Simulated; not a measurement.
# Al2V4O8, r2SCAN: a self-consistent calculation at fixed positions

Program: an electronic-structure code (development build), plane waves with its own PAW datasets. The cell is strained, with displaced atoms. It was generated, and needn't be a real material.

## Input

Lengths are in Å, energies in eV and positions fractional. Keys for the starting density, mixing and convergence are left out.

```yaml
crystal:
  lattice:
    - [-0.007087, 4.073852, 4.106327]
    - [4.108649, -0.049987, 4.149227]
    - [4.100705, 4.108808, -0.042043]
  atoms:
    - { symbol: Al, position: [0.991374, 0.008604, 0.007849] }
    - { symbol: Al, position: [0.216772, 0.277143, 0.253569] }
    - { symbol: V, position: [0.643318, 0.611783, 0.621428] }
    - { symbol: V, position: [0.108414, 0.620202, 0.646908] }
    - { symbol: V, position: [0.651192, 0.604819, 0.126799] }
    - { symbol: V, position: [0.626585, 0.144401, 0.602679] }
    - { symbol: O, position: [0.37921, 0.360667, 0.390709] }
    - { symbol: O, position: [0.378635, 0.875084, 0.866218] }
    - { symbol: O, position: [0.361443, 0.394173, 0.862779] }
    - { symbol: O, position: [0.863657, 0.401161, 0.887209] }
    - { symbol: O, position: [0.854819, 0.40532, 0.36003] }
    - { symbol: O, position: [0.881578, 0.861453, 0.878658] }
    - { symbol: O, position: [0.383579, 0.86285, 0.381665] }
    - { symbol: O, position: [0.886839, 0.891878, 0.355439] }
kpoints:
  mp_grid: { grid: [4, 4, 4], shift: [0.5, 0.0, 0.0] }
magnetization:
  spin_polarized: false
scf:
  occupations: { method: fermi_dirac }
  lower_state_search: "off"
hamiltonian:
  pseudopotentials: { kind: paw }
  xc: r2scan
basis:
  ecutwfc: 500
```

## Result

- Free energy: -17310.7079 eV per cell, -1236.4791 eV per atom (its zero depends on the PAW datasets)
- Energy extrapolated to zero smearing: -17310.5578 eV per cell
- Valence electrons: 106
- k-points at the start of the run: 32
- Spin: not polarised

Electrons near each atom are the smooth valence density's integral over a sphere (radii in Å: Al 1.40, V 1.40, O 0.95). The spheres may overlap, only waves up to 11 Å⁻¹ are summed, and the values aren't ionic charges.

| Atom | Electrons |
|---|---|
| Al 1 | 4.03 |
| Al 2 | 3.58 |
| V 3 | 12.80 |
| V 4 | 13.00 |
| V 5 | 13.33 |
| V 6 | 12.78 |
| O 7 | 5.85 |
| O 8 | 5.79 |
| O 9 | 5.84 |
| O 10 | 5.93 |
| O 11 | 6.01 |
| O 12 | 5.85 |
| O 13 | 5.75 |
| O 14 | 5.87 |

Long-wave Fourier components of the smooth valence density, as the integral over the cell of the density times exp(-iG·r), in electrons:

| h k l | d, Å | Re | Im |
|---|---|---|---|
| 0 1 0 | 4.801 | -17.9 | 12.7 |
| 0 0 1 | 4.788 | -13.5 | 12.9 |
| 1 0 0 | 4.735 | -10.7 | 16.7 |
| 1 1 1 | 4.724 | -14.9 | -14.4 |
| 1 1 0 | 4.148 | -0.96 | -0.23 |
| 1 0 1 | 4.116 | 6.41 | -0.14 |
| 0 1 1 | 4.108 | -2.57 | 0.23 |
| 0 1 -1 | 2.952 | 0.97 | 4.50 |
| 1 2 1 | 2.919 | 0.92 | -0.02 |
| 1 0 -1 | 2.919 | 0.88 | -1.10 |
| 1 -1 0 | 2.913 | 0.41 | -7.22 |
| 1 1 2 | 2.902 | 0.36 | -0.24 |
| 2 1 1 | 2.892 | 0.55 | -2.70 |
| 1 2 0 | 2.513 | 14.1 | 10.7 |

This state isn't known to be the ground state.
